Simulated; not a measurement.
# O5Ba2Pb2, PBE: a self-consistent calculation at fixed positions

Program: an electronic-structure code (development build), plane waves with its own PAW datasets. The cell is a crystal's, with a point defect. It was generated, and needn't be a real material.

## Input

Lengths are in Å, energies in eV and positions fractional. Keys for the starting density, mixing and convergence are left out.

```yaml
crystal:
  lattice:
    - [0.158149, 4.021301, 4.025844]
    - [-0.000367, -4.216995, 4.221912]
    - [4.242345, 0.177797, -4.086129]
  atoms:
    - { symbol: O, position: [0.720096, 0.275277, 0.998257] }
    - { symbol: O, position: [0.278971, 0.729098, 0.009374] }
    - { symbol: Ba, position: [0.256585, 0.245883, 0.001821] }
    - { symbol: Ba, position: [0.748545, 0.74026, 0.994615] }
    - { symbol: Pb, position: [0.5005, 0.991294, 0.495632] }
    - { symbol: Pb, position: [0.995085, 0.495981, 0.488294] }
    - { symbol: O, position: [0.197821, 0.195081, 0.452636] }
    - { symbol: O, position: [0.806162, 0.811151, 0.54391] }
    - { symbol: O, position: [0.296534, 0.716976, 0.519476] }
kpoints:
  mp_grid: { grid: [4, 4, 4], shift: [0.0, 0.0, 0.5] }
magnetization:
  spin_polarized: false
scf:
  occupations: { method: fermi_dirac }
  lower_state_search: "off"
hamiltonian:
  pseudopotentials: { kind: paw }
  xc: pbe
basis:
  ecutwfc: 420
```

## Result

- Free energy: -38550.3673 eV per cell, -4283.3741 eV per atom (its zero depends on the PAW datasets)
- Energy extrapolated to zero smearing: -38550.3503 eV per cell
- Valence electrons: 78
- k-points at the start of the run: 32
- Spin: not polarised

Electrons near each atom are the smooth valence density's integral over a sphere (radii in Å: O 0.95, Ba 1.40, Pb 1.40). The spheres may overlap, only waves up to 11 Å⁻¹ are summed, and the values aren't ionic charges.

| Atom | Electrons |
|---|---|
| O 1 | 5.67 |
| O 2 | 5.66 |
| Ba 3 | 7.40 |
| Ba 4 | 7.40 |
| Pb 5 | 12.46 |
| Pb 6 | 12.42 |
| O 7 | 5.68 |
| O 8 | 5.72 |
| O 9 | 5.74 |

Long-wave Fourier components of the smooth valence density, as its integral over the cell times exp(-iG·r), in electrons:

| h k l | d, Å | Re | Im |
|---|---|---|---|
| 0 1 -1 | 4.925 | -0.97 | -5.95 |
| 0 1 0 | 4.893 | 0.94 | 5.61 |
| 1 0 0 | 4.855 | -0.24 | -4.92 |
| 1 0 -1 | 4.649 | -1.35 | 5.39 |
| 0 0 1 | 4.317 | -13.3 | -0.57 |
| 1 1 -1 | 4.120 | 23.3 | -0.55 |
| 1 -1 0 | 4.113 | -12.5 | 2.27 |
| 1 -1 1 | 3.038 | 8.47 | -2.74 |
| 1 1 0 | 3.025 | -15.1 | -1.29 |
| 0 2 -1 | 2.983 | -18.1 | 0.99 |
| 1 1 -2 | 2.938 | -16.6 | 2.14 |
| 1 -1 -1 | 2.922 | 8.19 | -3.51 |
| 2 0 -1 | 2.843 | -16.5 | -1.98 |
| 1 0 1 | 2.618 | -5.19 | 3.14 |

This state isn't known to be the ground state.
